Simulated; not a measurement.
# MnF, a composed functional: a self-consistent calculation at fixed positions

Program: an electronic-structure code (development build), plane waves with its own PAW datasets. The cell is a known structure type with other elements put in, then strained and with its atoms displaced. It was generated, and needn't be a real material.

## Input

Lengths are in Å, energies in eV and positions fractional. Keys for the starting density, mixing and convergence are left out.

```yaml
crystal:
  lattice:
    - [0.010121, 2.109596, 2.116089]
    - [2.12834, -0.015767, 2.141977]
    - [2.129672, 2.136816, -0.017099]
  atoms:
    - { symbol: Mn, position: [0.029775, 0.949592, 0.049223] }
    - { symbol: F, position: [0.484622, 0.522061, 0.50542] }
kpoints:
  mp_grid: { grid: [5, 4, 4], shift: [0, 0, 0] }
magnetization:
  spin_polarized: false
scf:
  occupations: { method: fermi_dirac }
hamiltonian:
  pseudopotentials: { kind: paw }
  xc:
    exchange: pbe
    correlation: pbe
    exx: { coeff: 0.12, omega: 0.329 }
basis:
  ecutwfc: 420
```

## Result

The hybrid ran on the mesh above. Its free energy and density were then corrected to a 7×7×7 mesh, by adding the change that a PBE run showed between the two meshes.

- Free energy: -4702.4783 eV per cell, -2351.2391 eV per atom (its zero depends on the PAW datasets)
- Valence electrons: 22
- k-points at the start of the run: 42
- Spin: not polarised

Electrons near each atom are the smooth valence density's integral over a sphere (radii in Å: Mn 1.40, F 0.96). The spheres may overlap, only waves up to 11 Å⁻¹ are summed, and the values aren't ionic charges.

| Atom | Electrons |
|---|---|
| Mn 1 | 14.70 |
| F 2 | 6.81 |

Long-wave Fourier components of the smooth valence density, as its integral over the cell times exp(-iG·r), in electrons:

| h k l | d, Å | Re | Im |
|---|---|---|---|
| 0 0 1 | 2.478 | 4.02 | -2.68 |
| 0 1 0 | 2.476 | 4.03 | 3.58 |
| 1 1 1 | 2.452 | 4.29 | -1.29 |
| 1 0 0 | 2.436 | 4.25 | -2.18 |
| 1 1 0 | 2.137 | 12.2 | 0.87 |
| 1 0 1 | 2.131 | 11.3 | -3.58 |
| 0 1 1 | 2.124 | 12.2 | -0.66 |
| 0 1 -1 | 1.524 | 7.20 | 2.92 |
| 1 2 1 | 1.510 | 8.01 | 0.16 |
| 1 1 2 | 1.508 | 7.47 | -2.83 |
| 1 0 -1 | 1.503 | 8.01 | 1.01 |
| 1 -1 0 | 1.500 | 7.29 | -1.95 |
| 2 1 1 | 1.494 | 7.62 | -1.85 |
| 1 2 0 | 1.296 | 1.65 | 2.09 |

This state isn't known to be the ground state.
